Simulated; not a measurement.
# ScCu, r2SCAN +U: a self-consistent calculation at fixed positions

Program: an electronic-structure code (development build), plane waves with its own PAW datasets. The cell is a known structure type with other elements put in, then strained and with its atoms displaced. It was generated, and needn't be a real material.

## Input

Lengths are in Å, energies in eV and positions fractional. Keys for the starting density, mixing and convergence are left out.

```yaml
crystal:
  lattice:
    - [3.111775, -0.00032, 6.3e-05]
    - [-0.00032, 3.112926, 0.000399]
    - [6.3e-05, 0.000399, 3.120926]
  atoms:
    - { symbol: Sc, position: [0.51075, 0.510917, 0.49786] }
    - { symbol: Cu, position: [0.981149, 0.986772, 0.995195] }
kpoints:
  mp_grid: { grid: [6, 6, 6], shift: [0.0, 0.0, 0.5] }
magnetization:
  spin_polarized: false
scf:
  occupations: { method: fermi_dirac, width: 0.0999 }
  lower_state_search: "off"
hamiltonian:
  pseudopotentials: { kind: paw }
  xc: r2scan
  hubbard:
    projectors: all-electron-ortho-atomic
    sites: [{ species: Cu, l: d, u_eff: 4.72 }]
basis:
  ecutwfc: 500
```

## Result

- Free energy: -8771.5650 eV per cell, -4385.7825 eV per atom (its zero depends on the PAW datasets)
- Energy extrapolated to zero smearing: -8771.5452 eV per cell
- Valence electrons: 30
- k-points at the start of the run: 108
- Spin: not polarised

Electrons near each atom are the smooth valence density's integral over a sphere (radii in Å: Sc 1.40, Cu 1.40). The spheres may overlap, only waves up to 11 Å⁻¹ are summed, and the values aren't ionic charges.

| Atom | Electrons |
|---|---|
| Sc 1 | 9.62 |
| Cu 2 | 18.91 |

Eigenvalues of the Hubbard occupation matrices (for one spin):

- Cu 2 3d: 0.98 0.98 0.98 0.98 0.98

Long-wave Fourier components of the smooth valence density, as its integral over the cell times exp(-iG·r), in electrons:

| h k l | d, Å | Re | Im |
|---|---|---|---|
| 0 0 1 | 3.121 | 8.40 | 0.36 |
| 0 1 0 | 3.113 | 8.37 | 1.69 |
| 1 0 0 | 3.112 | 8.32 | 2.21 |
| 0 1 1 | 2.204 | 16.7 | 1.13 |
| 0 1 -1 | 2.204 | 16.8 | 0.27 |
| 1 0 1 | 2.204 | 16.7 | 1.57 |
| 1 0 -1 | 2.204 | 16.8 | 0.71 |
| 1 -1 0 | 2.201 | 16.8 | 0.44 |
| 1 1 0 | 2.200 | 16.5 | 1.83 |
| 1 -1 -1 | 1.799 | 6.80 | 0.10 |
| 1 1 1 | 1.799 | 6.55 | 2.80 |
| 1 -1 1 | 1.799 | 6.78 | 0.62 |
| 1 1 -1 | 1.798 | 6.69 | 2.29 |
| 0 0 2 | 1.560 | 11.6 | 0.61 |

This state isn't known to be the ground state.
